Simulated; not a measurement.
# Os2O6Ca2, r2SCAN: a self-consistent calculation at fixed positions

Program: an electronic-structure code (development build), plane waves with its own PAW datasets. The cell is a known structure type with other elements put in, at an estimated volume. It was generated, and needn't be a real material.

## Input

Lengths are in Å, energies in eV and positions fractional. Keys for the starting density, mixing and convergence are left out.

```yaml
crystal:
  lattice:
    - [0.0, 4.02323196, 4.02323196]
    - [4.02323196, 0.0, 4.02323196]
    - [4.02323196, 4.02323196, 0.0]
  atoms:
    - { symbol: Os, position: [0.0, 0.0, 0.0], spin: 4.0 }
    - { symbol: Os, position: [0.5, 0.5, 0.5], spin: 4.0 }
    - { symbol: O, position: [0.75, 0.25, 0.25] }
    - { symbol: O, position: [0.25, 0.75, 0.75] }
    - { symbol: O, position: [0.25, 0.75, 0.25] }
    - { symbol: O, position: [0.75, 0.25, 0.75] }
    - { symbol: O, position: [0.25, 0.25, 0.75] }
    - { symbol: O, position: [0.75, 0.75, 0.25] }
    - { symbol: Ca, position: [0.25, 0.25, 0.25] }
    - { symbol: Ca, position: [0.75, 0.75, 0.75] }
kpoints:
  mp_grid: { grid: [4, 4, 4], shift: [0.0, 0.0, 0.0] }
magnetization:
  spin_polarized: true
scf:
  occupations: { method: fermi_dirac, width: 0.0344 }
hamiltonian:
  pseudopotentials: { kind: paw }
  xc: r2scan
basis:
  ecutwfc: 500
```

## Result

- Free energy: -29851.9847 eV per cell, -2985.1985 eV per atom (its zero depends on the PAW datasets)
- Energy extrapolated to zero smearing: -29851.9808 eV per cell
- Valence electrons: 88
- k-points at the start of the run: 8
- Spin: collinear
- Total spin moment of the cell: about 4.0 μB

Electrons near each atom are the smooth valence density's integral over a sphere (radii in Å: Os 1.40, O 0.95, Ca 1.40). The spheres may overlap, only waves up to 11 Å⁻¹ are summed, and the values aren't ionic charges. The spin moments are the program's own, from other spheres that don't overlap.

| Atom | Electrons | Spin moment, μB |
|---|---|---|
| Os 1 | 15.20 | 0.99 |
| Os 2 | 15.20 | 0.99 |
| O 3 | 5.74 | 0.17 |
| O 4 | 5.74 | 0.17 |
| O 5 | 5.74 | 0.17 |
| O 6 | 5.74 | 0.17 |
| O 7 | 5.74 | 0.17 |
| O 8 | 5.74 | 0.17 |
| Ca 9 | 8.24 | 0.00 |
| Ca 10 | 8.24 | 0.00 |

Long-wave Fourier components of the smooth valence density, as its integral over the cell times exp(-iG·r), in electrons:

| h k l | d, Å | Re | Im |
|---|---|---|---|
| 0 1 1 | 4.023 | 19.2 | 0.00 |
| 1 0 1 | 4.023 | 19.2 | 0.00 |
| 1 1 0 | 4.023 | 19.2 | 0.00 |
| 0 1 -1 | 2.845 | 18.8 | 0.00 |
| 1 0 -1 | 2.845 | 18.8 | 0.00 |
| 1 1 2 | 2.845 | 18.8 | 0.00 |
| 1 2 1 | 2.845 | 18.8 | 0.00 |
| 1 -1 0 | 2.845 | 18.8 | 0.00 |
| 2 1 1 | 2.845 | 18.8 | 0.00 |
| 0 0 2 | 2.323 | -17.3 | 0.00 |
| 0 2 0 | 2.323 | -17.3 | 0.00 |
| 2 0 0 | 2.323 | -17.3 | 0.00 |
| 2 2 2 | 2.323 | -17.3 | 0.00 |
| 0 2 2 | 2.012 | 35.7 | 0.00 |

This state isn't known to be the ground state.
